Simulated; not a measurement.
# GeI2Li2, PBE: a self-consistent calculation at fixed positions

Program: an electronic-structure code (development build), plane waves with its own PAW datasets. The cell is a known structure type with other elements put in, at an estimated volume. It was generated, and needn't be a real material.

## Input

Lengths are in Å, energies in eV and positions fractional. Keys for the starting density, mixing and convergence are left out.

```yaml
crystal:
  lattice:
    - [4.063217, 0.0, 0.0]
    - [-2.031609, 3.51885, 0.0]
    - [0.0, 0.0, 9.921152]
  atoms:
    - { symbol: Ge, position: [0.0, 0.0, 0.5] }
    - { symbol: I, position: [0.3333, 0.6667, 0.84441] }
    - { symbol: I, position: [0.6667, 0.3333, 0.15559] }
    - { symbol: Li, position: [0.3333, 0.6667, 0.34534] }
    - { symbol: Li, position: [0.6667, 0.3333, 0.65466] }
kpoints:
  mp_grid: { grid: [5, 5, 2], shift: [0.0, 0.0, 0.0] }
magnetization:
  spin_polarized: false
scf:
  occupations: { method: fermi_dirac }
  lower_state_search: "off"
hamiltonian:
  pseudopotentials: { kind: paw }
  xc: pbe
basis:
  ecutwfc: 420
```

## Result

- Free energy: -19731.1817 eV per cell, -3946.2363 eV per atom (its zero depends on the PAW datasets)
- Energy extrapolated to zero smearing: -19731.1160 eV per cell
- Valence electrons: 54
- k-points at the start of the run: 18
- Spin: not polarised

Electrons near each atom are the smooth valence density's integral over a sphere (radii in Å: Ge 1.40, I 1.40, Li 1.40). The spheres may overlap, only waves up to 11 Å⁻¹ are summed, and the values aren't ionic charges.

| Atom | Electrons |
|---|---|
| Ge 1 | 12.45 |
| I 2 | 15.02 |
| I 3 | 15.02 |
| Li 4 | 2.51 |
| Li 5 | 2.51 |

Long-wave Fourier components of the smooth valence density, as its integral over the cell times exp(-iG·r), in electrons:

| h k l | d, Å | Re | Im |
|---|---|---|---|
| 0 0 1 | 9.921 | 1.54 | 0.00 |
| 0 0 2 | 4.961 | -0.23 | 0.00 |
| 1 -1 0 | 3.519 | -3.08 | 0.00 |
| 1 0 0 | 3.519 | -3.07 | 0.00 |
| 0 1 0 | 3.519 | -3.07 | 0.00 |
| 1 -1 1 | 3.316 | -28.1 | 0.00 |
| 1 -1 -1 | 3.316 | -2.02 | 0.00 |
| 1 0 1 | 3.316 | -2.01 | 0.00 |
| 1 0 -1 | 3.316 | -28.1 | 0.00 |
| 0 1 1 | 3.316 | -28.1 | 0.00 |
| 0 1 -1 | 3.316 | -2.01 | 0.00 |
| 0 0 3 | 3.307 | -28.0 | 0.00 |
| 1 -1 2 | 2.870 | -4.74 | 0.00 |
| 1 -1 -2 | 2.870 | 32.0 | 0.00 |

This state isn't known to be the ground state.
